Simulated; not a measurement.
# Sb2Na2Ti2O, r2SCAN +U with spin-orbit coupling: a self-consistent calculation at fixed positions

Program: an electronic-structure code (development build), plane waves with its own PAW datasets. The cell matches entry 1521710 of the Crystallography Open Database, at 1.031 times its volume per atom.

## Input

Lengths are in Å, energies in eV and positions fractional. Keys for the starting density, mixing and convergence are left out.

```yaml
crystal:
  lattice:
    - [0.0, 4.195059, 0.0]
    - [4.195059, 0.0, 0.0]
    - [2.097529, 2.097529, -8.363612]
  atoms:
    - { symbol: Sb, position: [0.12149, 0.12149, 0.75702] }
    - { symbol: Sb, position: [0.87851, 0.87851, 0.24298] }
    - { symbol: Na, position: [0.3188, 0.3188, 0.3624] }
    - { symbol: Na, position: [0.6812, 0.6812, 0.6376] }
    - { symbol: Ti, position: [0.5, 0.0, 0.0], spin: 1, spin_axis: [0.23417, -0.65641, -0.71714] }
    - { symbol: Ti, position: [0.0, 0.5, 0.0], spin: 1, spin_axis: [0.23417, -0.65641, -0.71714] }
    - { symbol: O, position: [0.5, 0.5, 0.0] }
kpoints:
  mp_grid: { grid: [5, 5, 2], shift: [0.5, 0.5, 0.0] }
magnetization:
  noncollinear: true
  spin_orbit: true
scf:
  occupations: { method: fermi_dirac, width: 0.0155 }
hamiltonian:
  pseudopotentials: { kind: paw_fr }
  xc: r2scan
  hubbard:
    projectors: all-electron-ortho-atomic
    sites: [{ species: Ti, l: d, u: 7.19, j: 0.59 }]
basis:
  ecutwfc: 500
```

## Result

- Free energy: -21527.4268 eV per cell, -3075.3467 eV per atom (its zero depends on the PAW datasets)
- Energy extrapolated to zero smearing: -21527.4266 eV per cell
- Valence electrons: 78
- k-points at the start of the run: 26
- Spin: spinor wavefunctions
- Total spin moment of the cell: about (0.5, -1.4, -1.5) μB

Electrons near each atom are the smooth valence density's integral over a sphere (radii in Å: Sb 1.40, Na 1.40, Ti 1.40, O 0.95). The spheres may overlap, only waves up to 11 Å⁻¹ are summed, and the values aren't ionic charges. The spin moments are the program's own, under a smooth weight round each atom that overlaps its neighbours', so an atom can show some of a neighbour's spin and they needn't add up to the total.

| Atom | Electrons | Spin moment (x, y, z), μB |
|---|---|---|
| Sb 1 | 13.31 | -0.06, 0.17, 0.18 |
| Sb 2 | 13.31 | -0.06, 0.17, 0.18 |
| Na 3 | 8.28 | -0.01, 0.02, 0.02 |
| Na 4 | 8.28 | -0.01, 0.02, 0.02 |
| Ti 5 | 10.93 | 0.32, -0.89, -0.97 |
| Ti 6 | 10.91 | 0.31, -0.87, -0.95 |
| O 7 | 5.83 | 0.04, -0.11, -0.12 |

Eigenvalues of the Hubbard occupation matrices (spin and orbital together):

- Ti 5 3d: 0.03 0.05 0.05 0.05 0.08 0.13 0.15 0.18 0.87 0.97
- Ti 6 3d: 0.03 0.04 0.05 0.05 0.06 0.13 0.15 0.18 0.86 0.96

Long-wave Fourier components of the smooth valence density, as its integral over the cell times exp(-iG·r), in electrons:

| h k l | d, Å | Re | Im |
|---|---|---|---|
| 0 0 1 | 8.364 | 18.1 | 0.00 |
| 0 0 2 | 4.182 | -1.70 | 0.00 |
| 0 1 0 | 4.069 | 4.59 | 0.00 |
| 1 0 0 | 4.069 | 4.57 | 0.00 |
| 0 1 1 | 4.069 | 4.61 | 0.00 |
| 1 0 1 | 4.069 | 4.57 | 0.00 |
| 0 1 -1 | 3.352 | -4.27 | 0.00 |
| 1 0 -1 | 3.352 | -4.36 | 0.00 |
| 0 1 2 | 3.352 | -4.40 | 0.00 |
| 1 0 2 | 3.352 | -4.36 | 0.00 |
| 1 -1 0 | 2.966 | 21.0 | 0.00 |
| 1 1 1 | 2.966 | 21.0 | 0.00 |
| 1 1 0 | 2.796 | -17.0 | 0.00 |
| 1 -1 1 | 2.796 | -17.1 | 0.00 |

This state isn't known to be the ground state.
